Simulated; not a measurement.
# P2Pd2SrIn2Li2O4, r2SCAN: a self-consistent calculation at fixed positions

Program: an electronic-structure code (development build), plane waves with its own PAW datasets. The cell is a stack of two films. It was generated, and needn't be a real material.

## Input

Lengths are in Å, energies in eV and positions fractional. Keys for the starting density, mixing and convergence are left out.

```yaml
crystal:
  lattice:
    - [4.28323, -0.047371, -0.055946]
    - [0.047371, -4.212704, 0.032702]
    - [-0.131387, -0.0768, 10.246587]
  atoms:
    - { symbol: P, position: [0.656264, 0.348109, 0.400844] }
    - { symbol: P, position: [0.653225, 0.354075, 0.181707] }
    - { symbol: Pd, position: [0.15125, 0.356169, 0.060008] }
    - { symbol: Pd, position: [0.661007, 0.845385, 0.067144] }
    - { symbol: Sr, position: [0.149443, 0.854074, 0.303334] }
    - { symbol: In, position: [0.847894, 0.650789, 0.64648] }
    - { symbol: In, position: [0.367025, 0.654346, 0.876047] }
    - { symbol: Li, position: [0.363601, 0.156968, 0.647048] }
    - { symbol: Li, position: [0.867585, 0.145604, 0.880611] }
    - { symbol: O, position: [0.363751, 0.155651, 0.8797] }
    - { symbol: O, position: [0.36384, 0.6645, 0.642212] }
    - { symbol: O, position: [0.870441, 0.152415, 0.644812] }
    - { symbol: O, position: [0.85736, 0.636884, 0.881043] }
kpoints:
  mp_grid: { grid: [4, 4, 2], shift: [0.0, 0.0, 0.0] }
magnetization:
  spin_polarized: false
scf:
  occupations: { method: fermi_dirac, width: 0.0992 }
  lower_state_search: "off"
hamiltonian:
  pseudopotentials: { kind: paw }
  xc: r2scan
basis:
  ecutwfc: 500
```

## Result

- Free energy: -32957.8704 eV per cell, -2535.2208 eV per atom (its zero depends on the PAW datasets)
- Energy extrapolated to zero smearing: -32957.8278 eV per cell
- Valence electrons: 112
- k-points at the start of the run: 20
- Spin: not polarised

Electrons near each atom are the smooth valence density's integral over a sphere (radii in Å: P 1.39, Pd 1.40, Sr 1.40, In 1.40, Li 1.40, O 0.95). The spheres may overlap, only waves up to 11 Å⁻¹ are summed, and the values aren't ionic charges.

| Atom | Electrons |
|---|---|
| P 1 | 4.47 |
| P 2 | 4.87 |
| Pd 3 | 17.51 |
| Pd 4 | 17.55 |
| Sr 5 | 8.05 |
| In 6 | 11.59 |
| In 7 | 11.89 |
| Li 8 | 3.12 |
| Li 9 | 3.41 |
| O 10 | 5.72 |
| O 11 | 5.69 |
| O 12 | 5.69 |
| O 13 | 5.73 |

Long-wave Fourier components of the smooth valence density, as its integral over the cell times exp(-iG·r), in electrons:

| h k l | d, Å | Re | Im |
|---|---|---|---|
| 0 0 1 | 10.243 | 29.9 | 10.8 |
| 0 0 2 | 5.122 | 9.57 | -16.1 |
| 1 0 0 | 4.281 | 0.22 | 0.93 |
| 0 1 0 | 4.212 | -8.83 | 12.4 |
| 1 0 -1 | 3.987 | -4.10 | -4.95 |
| 0 1 1 | 3.917 | -8.53 | -6.91 |
| 1 0 1 | 3.914 | -6.97 | -7.28 |
| 0 1 -1 | 3.874 | 4.18 | 7.00 |
| 0 0 3 | 3.414 | 17.6 | 0.40 |
| 1 0 -2 | 3.328 | -14.5 | 7.01 |
| 0 1 2 | 3.278 | -3.11 | -2.96 |
| 1 0 2 | 3.243 | 10.0 | -5.08 |
| 0 1 -2 | 3.228 | -1.40 | -5.08 |
| 1 1 0 | 3.037 | -15.3 | -1.32 |

This state isn't known to be the ground state.
